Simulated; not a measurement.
# Au2Sn2Te2, PBE: a self-consistent calculation at fixed positions

Program: an electronic-structure code (development build), plane waves with its own PAW datasets. The cell is a known structure type with other elements put in, then strained and with its atoms displaced. It was generated, and needn't be a real material.

## Input

Lengths are in Å, energies in eV and positions fractional. Keys for the starting density, mixing and convergence are left out.

```yaml
crystal:
  lattice:
    - [-2.082646, 3.661305, 3.910303]
    - [4.427936, 0.028097, 0.126462]
    - [2.126942, 3.643714, -3.868586]
  atoms:
    - { symbol: Au, position: [0.864622, 0.706655, 0.51019] }
    - { symbol: Au, position: [0.437333, 0.603012, 0.079495] }
    - { symbol: Sn, position: [0.377861, 0.025771, 0.298967] }
    - { symbol: Sn, position: [0.716632, 0.9592, 0.681965] }
    - { symbol: Te, position: [0.35078, 0.381573, 0.705926] }
    - { symbol: Te, position: [0.901275, 0.323979, 0.168263] }
kpoints:
  mp_grid: { grid: [4, 5, 4], shift: [0.5, 0.5, 0.0] }
magnetization:
  spin_polarized: false
scf:
  occupations: { method: methfessel_paxton, width: 0.0867 }
  lower_state_search: "off"
hamiltonian:
  pseudopotentials: { kind: paw }
  xc: pbe
basis:
  ecutwfc: 420
```

## Result

- Free energy: -52300.8598 eV per cell, -8716.8100 eV per atom (its zero depends on the PAW datasets)
- Energy extrapolated to zero smearing: -52300.8601 eV per cell
- Valence electrons: 98
- k-points at the start of the run: 40
- Spin: not polarised

Electrons near each atom are the smooth valence density's integral over a sphere (radii in Å: Au 1.40, Sn 1.40, Te 1.40). The spheres may overlap, only waves up to 11 Å⁻¹ are summed, and the values aren't ionic charges.

| Atom | Electrons |
|---|---|
| Au 1 | 18.24 |
| Au 2 | 18.22 |
| Sn 3 | 12.62 |
| Sn 4 | 12.94 |
| Te 5 | 14.25 |
| Te 6 | 14.12 |

Long-wave Fourier components of the smooth valence density, as its integral over the cell times exp(-iG·r), in electrons:

| h k l | d, Å | Re | Im |
|---|---|---|---|
| 1 0 0 | 5.391 | -12.0 | 6.25 |
| 0 0 1 | 5.333 | -7.28 | -5.94 |
| 0 1 0 | 3.954 | -9.31 | 5.18 |
| 1 0 -1 | 3.948 | -7.36 | -8.78 |
| 0 1 1 | 3.803 | -15.0 | -8.44 |
| 1 -1 -1 | 3.769 | -0.54 | 0.22 |
| 1 -1 0 | 3.763 | 10.3 | 9.59 |
| 1 0 1 | 3.652 | -14.8 | -13.7 |
| 1 1 0 | 2.816 | -8.62 | 4.65 |
| 0 1 -1 | 2.783 | -8.61 | -8.19 |
| 1 1 1 | 2.705 | -4.32 | -19.6 |
| 2 0 0 | 2.696 | -0.20 | 38.4 |
| 2 -1 -1 | 2.668 | -20.9 | -7.34 |
| 1 -1 -2 | 2.668 | -10.8 | -1.13 |

This state isn't known to be the ground state.
